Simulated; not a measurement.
# TaCuN2, PBE: a self-consistent calculation at fixed positions

Program: an electronic-structure code (development build), plane waves with its own PAW datasets. The cell is disordered. It was generated, and needn't be a real material.

## Input

Lengths are in Å, energies in eV and positions fractional. Keys for the starting density, mixing and convergence are left out.

```yaml
crystal:
  lattice:
    - [3.762212, -0.451976, -0.912521]
    - [-0.395427, 3.604628, 0.470234]
    - [0.251346, 0.401353, 3.955336]
  atoms:
    - { symbol: Ta, position: [0.58528, 0.585665, 0.210106] }
    - { symbol: Cu, position: [0.056887, 0.83693, 0.752396] }
    - { symbol: "N", position: [0.103658, 0.401155, 0.516219] }
    - { symbol: "N", position: [0.144594, 0.023412, 0.230234] }
kpoints:
  mp_grid: { grid: [5, 5, 5], shift: [0.5, 0.5, 0.5] }
magnetization:
  spin_polarized: false
scf:
  occupations: { method: fermi_dirac, width: 0.0158 }
  lower_state_search: "off"
hamiltonian:
  pseudopotentials: { kind: paw }
  xc: pbe
basis:
  ecutwfc: 420
```

## Result

- Free energy: -17321.0949 eV per cell, -4330.2737 eV per atom (its zero depends on the PAW datasets)
- Energy extrapolated to zero smearing: -17321.0931 eV per cell
- Valence electrons: 42
- k-points at the start of the run: 63
- Spin: not polarised

Electrons near each atom are the smooth valence density's integral over a sphere (radii in Å: Ta 1.40, Cu 1.40, N 1.02). The spheres may overlap, only waves up to 11 Å⁻¹ are summed, and the values aren't ionic charges.

| Atom | Electrons |
|---|---|
| Ta 1 | 10.89 |
| Cu 2 | 18.95 |
| N 3 | 4.65 |
| N 4 | 4.65 |

Long-wave Fourier components of the smooth valence density, as its integral over the cell times exp(-iG·r), in electrons:

| h k l | d, Å | Re | Im |
|---|---|---|---|
| 0 0 1 | 3.850 | -1.13 | 4.55 |
| 1 0 0 | 3.740 | 13.4 | -6.80 |
| 0 1 0 | 3.482 | 2.13 | 14.4 |
| 1 0 -1 | 2.886 | -8.98 | -14.4 |
| 1 -1 0 | 2.880 | 10.2 | -13.0 |
| 0 1 1 | 2.856 | -7.53 | 11.7 |
| 1 -1 -1 | 2.655 | -8.49 | 1.71 |
| 1 0 1 | 2.517 | 2.25 | 17.1 |
| 0 1 -1 | 2.375 | 10.4 | -5.60 |
| 1 1 0 | 2.310 | 10.7 | 1.73 |
| 1 -1 1 | 2.066 | 11.5 | -5.38 |
| 1 1 1 | 2.015 | -9.08 | 5.23 |
| 1 1 -1 | 1.949 | 13.8 | -6.95 |
| 0 0 2 | 1.925 | -13.9 | -2.00 |

This state isn't known to be the ground state.
